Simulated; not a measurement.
# YBa2Cu4O8, PBE +U: a self-consistent calculation at fixed positions

Program: an electronic-structure code (development build), plane waves with its own PAW datasets. The cell matches entry 1000031 of the Crystallography Open Database, at 1.044 times its volume per atom.

## Input

Lengths are in Å, energies in eV and positions fractional. Keys for the starting density, mixing and convergence are left out.

```yaml
crystal:
  lattice:
    - [-3.8956526, 0.0, 0.0]
    - [0.0, -1.96334723, 13.81205749]
    - [0.0, 1.96334723, 13.81205749]
  atoms:
    - { symbol: "Y", position: [0.5, 0.5, 0.5] }
    - { symbol: Ba, position: [0.5, 0.63502, 0.63502] }
    - { symbol: Ba, position: [0.5, 0.36498, 0.36498] }
    - { symbol: Cu, position: [0.0, 0.21296, 0.21296], spin: 1.0 }
    - { symbol: Cu, position: [0.0, 0.78704, 0.78704], spin: 1.0 }
    - { symbol: Cu, position: [0.0, 0.06138, 0.06138], spin: 1.0 }
    - { symbol: Cu, position: [0.0, 0.93862, 0.93862], spin: 1.0 }
    - { symbol: O, position: [0.0, 0.14562, 0.14562] }
    - { symbol: O, position: [0.0, 0.85438, 0.85438] }
    - { symbol: O, position: [0.5, 0.05253, 0.05253] }
    - { symbol: O, position: [0.5, 0.94747, 0.94747] }
    - { symbol: O, position: [0.0, 0.55214, 0.55214] }
    - { symbol: O, position: [0.0, 0.44786, 0.44786] }
    - { symbol: O, position: [0.0, 0.71822, 0.71822] }
    - { symbol: O, position: [0.0, 0.28178, 0.28178] }
kpoints:
  mp_grid: { grid: [5, 5, 5], shift: [0.0, 0.5, 0.5] }
magnetization:
  spin_polarized: true
scf:
  occupations: { method: fermi_dirac, width: 0.0253 }
hamiltonian:
  pseudopotentials: { kind: paw }
  xc: pbe
  hubbard:
    projectors: atomic
    sites: [{ species: Cu, l: d, u: 4.57, j: 0.81 }]
basis:
  ecutwfc: 420
```

## Result

- Free energy: -46790.2479 eV per cell, -3119.3499 eV per atom (its zero depends on the PAW datasets)
- Energy extrapolated to zero smearing: -46790.2446 eV per cell
- Valence electrons: 155
- k-points at the start of the run: 63 (the crystal's symmetry wasn't imposed)
- Spin: collinear
- Total spin moment of the cell: about 0.4 μB

Electrons near each atom are the smooth valence density's integral over a sphere (radii in Å: Y 1.40, Ba 1.40, Cu 1.40, O 0.95). The spheres may overlap, only waves up to 11 Å⁻¹ are summed, and the values aren't ionic charges. The spin moments are the program's own, from other spheres that don't overlap.

| Atom | Electrons | Spin moment, μB |
|---|---|---|
| Y 1 | 8.88 | 0.00 |
| Ba 2 | 7.36 | 0.00 |
| Ba 3 | 7.36 | 0.00 |
| Cu 4 | 19.23 | 0.11 |
| Cu 5 | 19.23 | 0.11 |
| Cu 6 | 19.04 | 0.02 |
| Cu 7 | 19.04 | 0.02 |
| O 8 | 5.60 | 0.02 |
| O 9 | 5.60 | 0.02 |
| O 10 | 5.65 | 0.00 |
| O 11 | 5.65 | 0.00 |
| O 12 | 5.65 | 0.01 |
| O 13 | 5.65 | 0.01 |
| O 14 | 5.60 | 0.02 |
| O 15 | 5.60 | 0.02 |

Long-wave Fourier components of the smooth valence density, as its integral over the cell times exp(-iG·r), in electrons:

| h k l | d, Å | Re | Im |
|---|---|---|---|
| 0 1 1 | 13.812 | 6.34 | 0.00 |
| 0 2 2 | 6.906 | 20.0 | 0.00 |
| 0 3 3 | 4.604 | -21.0 | 0.00 |
| 1 0 0 | 3.896 | 67.3 | 0.00 |
| 0 0 1 | 3.888 | 27.6 | 0.00 |
| 0 1 0 | 3.888 | 27.6 | 0.00 |
| 1 1 1 | 3.749 | -22.6 | 0.00 |
| 1 -1 -1 | 3.749 | -22.6 | 0.00 |
| 0 1 2 | 3.612 | -9.85 | 0.00 |
| 0 2 1 | 3.612 | -9.85 | 0.00 |
| 0 4 4 | 3.453 | -37.8 | 0.00 |
| 1 2 2 | 3.393 | 19.5 | 0.00 |
| 1 -2 -2 | 3.393 | 19.5 | 0.00 |
| 0 3 2 | 3.201 | 5.47 | 0.00 |

This state isn't known to be the ground state.
